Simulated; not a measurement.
# Sb2I6, revPBE: a self-consistent calculation at fixed positions

Program: an electronic-structure code (development build), plane waves with its own PAW datasets. The cell is strained, with displaced atoms. It was generated, and needn't be a real material.

## Input

Lengths are in Å, energies in eV and positions fractional. Keys for the starting density, mixing and convergence are left out.

```yaml
crystal:
  lattice:
    - [3.752684, 6.562473, 0.022326]
    - [-3.624672, 6.488565, 0.064752]
    - [-0.082184, -4.303522, 6.95706]
  atoms:
    - { symbol: Sb, position: [0.196567, 0.148945, 0.571082] }
    - { symbol: Sb, position: [0.821439, 0.814607, 0.43486] }
    - { symbol: I, position: [0.432386, 0.061439, 0.267561] }
    - { symbol: I, position: [0.730195, 0.449597, 0.241581] }
    - { symbol: I, position: [0.074474, 0.713297, 0.228185] }
    - { symbol: I, position: [0.574802, 0.89569, 0.750588] }
    - { symbol: I, position: [0.243464, 0.57166, 0.758855] }
    - { symbol: I, position: [0.94895, 0.265276, 0.773326] }
kpoints:
  mp_grid: { grid: [3, 3, 3], shift: [0.5, 0.5, 0.0] }
magnetization:
  spin_polarized: false
scf:
  occupations: { method: cold, width: 0.0164 }
  lower_state_search: "off"
hamiltonian:
  pseudopotentials: { kind: paw }
  xc: revpbe
basis:
  ecutwfc: 420
```

## Result

- Free energy: -58099.5229 eV per cell, -7262.4404 eV per atom (its zero depends on the PAW datasets)
- Energy extrapolated to zero smearing: -58099.5229 eV per cell
- Valence electrons: 132
- k-points at the start of the run: 14
- Spin: not polarised

Electrons near each atom are the smooth valence density's integral over a sphere (radii in Å: Sb 1.40, I 1.40). The spheres may overlap, only waves up to 11 Å⁻¹ are summed, and the values aren't ionic charges.

| Atom | Electrons |
|---|---|
| Sb 1 | 13.00 |
| Sb 2 | 13.03 |
| I 3 | 15.16 |
| I 4 | 15.12 |
| I 5 | 15.10 |
| I 6 | 15.13 |
| I 7 | 15.07 |
| I 8 | 15.14 |

Long-wave Fourier components of the smooth valence density, as its integral over the cell times exp(-iG·r), in electrons:

| h k l | d, Å | Re | Im |
|---|---|---|---|
| 0 0 1 | 6.985 | -19.7 | 0.52 |
| 1 1 -1 | 6.205 | 5.32 | 0.84 |
| 1 0 0 | 6.182 | 9.04 | -2.09 |
| 0 1 0 | 6.120 | 5.77 | 6.40 |
| 1 1 0 | 5.572 | -25.0 | -3.89 |
| 1 0 -1 | 5.518 | -18.2 | -2.27 |
| 0 1 -1 | 5.401 | -26.2 | -2.80 |
| 0 1 1 | 4.079 | -2.22 | 0.96 |
| 1 0 1 | 4.066 | 9.84 | 3.22 |
| 1 1 -2 | 4.058 | 8.45 | 5.80 |
| 2 1 -1 | 3.780 | -16.2 | -0.64 |
| 1 2 -1 | 3.714 | -14.6 | 0.64 |
| 1 -1 0 | 3.688 | -13.5 | -0.72 |
| 1 1 1 | 3.548 | 22.8 | 0.30 |

This state isn't known to be the ground state.
